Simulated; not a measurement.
# Ga4S6, BLYP: a self-consistent calculation at fixed positions

Program: an electronic-structure code (development build), plane waves with its own PAW datasets. The cell is strained, with displaced atoms. It was generated, and needn't be a real material.

## Input

Lengths are in Å, energies in eV and positions fractional. Keys for the starting density, mixing and convergence are left out.

```yaml
crystal:
  lattice:
    - [-0.01083, 6.330992, 0.022581]
    - [5.490087, -3.174901, 0.04445]
    - [3.528586, -0.027366, -5.923213]
  atoms:
    - { symbol: Ga, position: [0.435423, 0.037166, 0.895689] }
    - { symbol: Ga, position: [0.647889, 0.050556, 0.376345] }
    - { symbol: Ga, position: [0.152468, 0.402499, 0.887581] }
    - { symbol: Ga, position: [0.261151, 0.355519, 0.378204] }
    - { symbol: S, position: [0.057556, 0.003983, 0.008482] }
    - { symbol: S, position: [0.905681, 0.950326, 0.526263] }
    - { symbol: S, position: [0.23842, 0.637601, 0.502462] }
    - { symbol: S, position: [0.452785, 0.639408, 0.048113] }
    - { symbol: S, position: [0.742641, 0.375345, 0.985065] }
    - { symbol: S, position: [0.591619, 0.417442, 0.484674] }
kpoints:
  mp_grid: { grid: [4, 4, 3], shift: [0.5, 0.0, 0.0] }
magnetization:
  spin_polarized: false
scf:
  occupations: { method: fermi_dirac }
  lower_state_search: "off"
hamiltonian:
  pseudopotentials: { kind: paw }
  xc: blyp
basis:
  ecutwfc: 420
```

## Result

- Free energy: -20614.3165 eV per cell, -2061.4316 eV per atom (its zero depends on the PAW datasets)
- Energy extrapolated to zero smearing: -20614.3161 eV per cell
- Valence electrons: 88
- k-points at the start of the run: 24
- Spin: not polarised

Electrons near each atom are the smooth valence density's integral over a sphere (radii in Å: Ga 1.40, S 1.32). The spheres may overlap, only waves up to 11 Å⁻¹ are summed, and the values aren't ionic charges.

| Atom | Electrons |
|---|---|
| Ga 1 | 12.00 |
| Ga 2 | 12.15 |
| Ga 3 | 12.44 |
| Ga 4 | 12.93 |
| S 5 | 5.51 |
| S 6 | 5.49 |
| S 7 | 5.42 |
| S 8 | 5.58 |
| S 9 | 5.28 |
| S 10 | 5.37 |

Long-wave Fourier components of the smooth valence density, as its integral over the cell times exp(-iG·r), in electrons:

| h k l | d, Å | Re | Im |
|---|---|---|---|
| 0 0 1 | 5.959 | 1.12 | -2.42 |
| 1 0 0 | 5.267 | -11.1 | -13.6 |
| 1 -1 0 | 5.263 | -2.77 | 16.3 |
| 0 1 1 | 5.195 | -1.61 | -1.33 |
| 0 1 0 | 4.740 | 1.45 | -18.2 |
| 1 -1 -1 | 4.659 | -13.0 | -0.63 |
| 1 0 1 | 4.623 | 7.67 | -2.43 |
| 1 0 -1 | 3.500 | -3.90 | -11.0 |
| 1 -1 1 | 3.483 | -0.72 | -10.7 |
| 0 1 2 | 3.412 | 19.0 | 3.17 |
| 1 -2 -1 | 3.170 | -7.50 | -27.8 |
| 2 -1 0 | 3.165 | 25.1 | -3.02 |
| 1 1 1 | 3.160 | 2.15 | -23.5 |
| 0 1 -1 | 3.039 | 1.70 | 0.79 |

This state isn't known to be the ground state.
